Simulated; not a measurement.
# Se2Mn2, a composed functional: a self-consistent calculation at fixed positions

Program: an electronic-structure code (development build), plane waves with its own PAW datasets. The cell is a slab in vacuum. It was generated, and needn't be a real material.

## Input

Lengths are in Å, energies in eV and positions fractional. Keys for the starting density, mixing and convergence are left out.

```yaml
crystal:
  lattice:
    - [3.683932, 0.0, 0.0]
    - [1.813837, 3.315632, 0.0]
    - [0.0, 0.0, 21.48504288]
  atoms:
    - { symbol: Se, position: [0.778526, 0.713996, 0.47130983] }
    - { symbol: Se, position: [0.149801, 0.051439, 0.60437594] }
    - { symbol: Mn, position: [0.097651, 0.071672, 0.39562407] }
    - { symbol: Mn, position: [0.419356, 0.364615, 0.53811476] }
kpoints:
  mp_grid: { grid: [6, 5, 1], shift: [0.0, 0.5, 0.0] }
magnetization:
  spin_polarized: false
scf:
  occupations: { method: fermi_dirac }
  lower_state_search: "off"
hamiltonian:
  pseudopotentials: { kind: paw }
  xc:
    exchange: { pbe: { weight: 1.0, kappa: 0.995, mu: 0.1348 } }
    correlation: pbe
efield:
  axis: 3
  dipole_correction: true
  amplitude: 0.243
basis:
  ecutwfc: 420
```

## Result

- Free energy: -18583.9313 eV per cell, -4645.9828 eV per atom (its zero depends on the PAW datasets)
- Energy extrapolated to zero smearing: -18583.6882 eV per cell
- Valence electrons: 62
- k-points at the start of the run: 16
- Spin: not polarised

Electrons near each atom are the smooth valence density's integral over a sphere (radii in Å: Se 1.40, Mn 1.40). The spheres may overlap, only waves up to 11 Å⁻¹ are summed, and the values aren't ionic charges.

| Atom | Electrons |
|---|---|
| Se 1 | 15.01 |
| Se 2 | 14.87 |
| Mn 3 | 13.86 |
| Mn 4 | 14.36 |

Long-wave Fourier components of the smooth valence density, as its integral over the cell times exp(-iG·r), in electrons:

| h k l | d, Å | Re | Im |
|---|---|---|---|
| 0 0 1 | 21.485 | -54.4 | 1.28 |
| 0 0 2 | 10.742 | 35.0 | -2.16 |
| 0 0 3 | 7.162 | -12.1 | 2.37 |
| 0 0 4 | 5.371 | -5.48 | -1.94 |
| 0 0 5 | 4.297 | 12.6 | 1.14 |
| 0 0 6 | 3.581 | -9.44 | -0.29 |
| 0 1 0 | 3.316 | 10.9 | -5.46 |
| 0 1 1 | 3.277 | -3.56 | 3.08 |
| 0 1 -1 | 3.277 | -10.1 | 4.23 |
| 1 0 0 | 3.232 | 8.04 | -9.49 |
| 1 1 0 | 3.209 | -0.40 | -10.1 |
| 1 0 1 | 3.196 | -0.01 | 2.45 |
| 1 0 -1 | 3.196 | -10.1 | 10.2 |
| 1 1 1 | 3.174 | 0.33 | 7.66 |

This state isn't known to be the ground state.
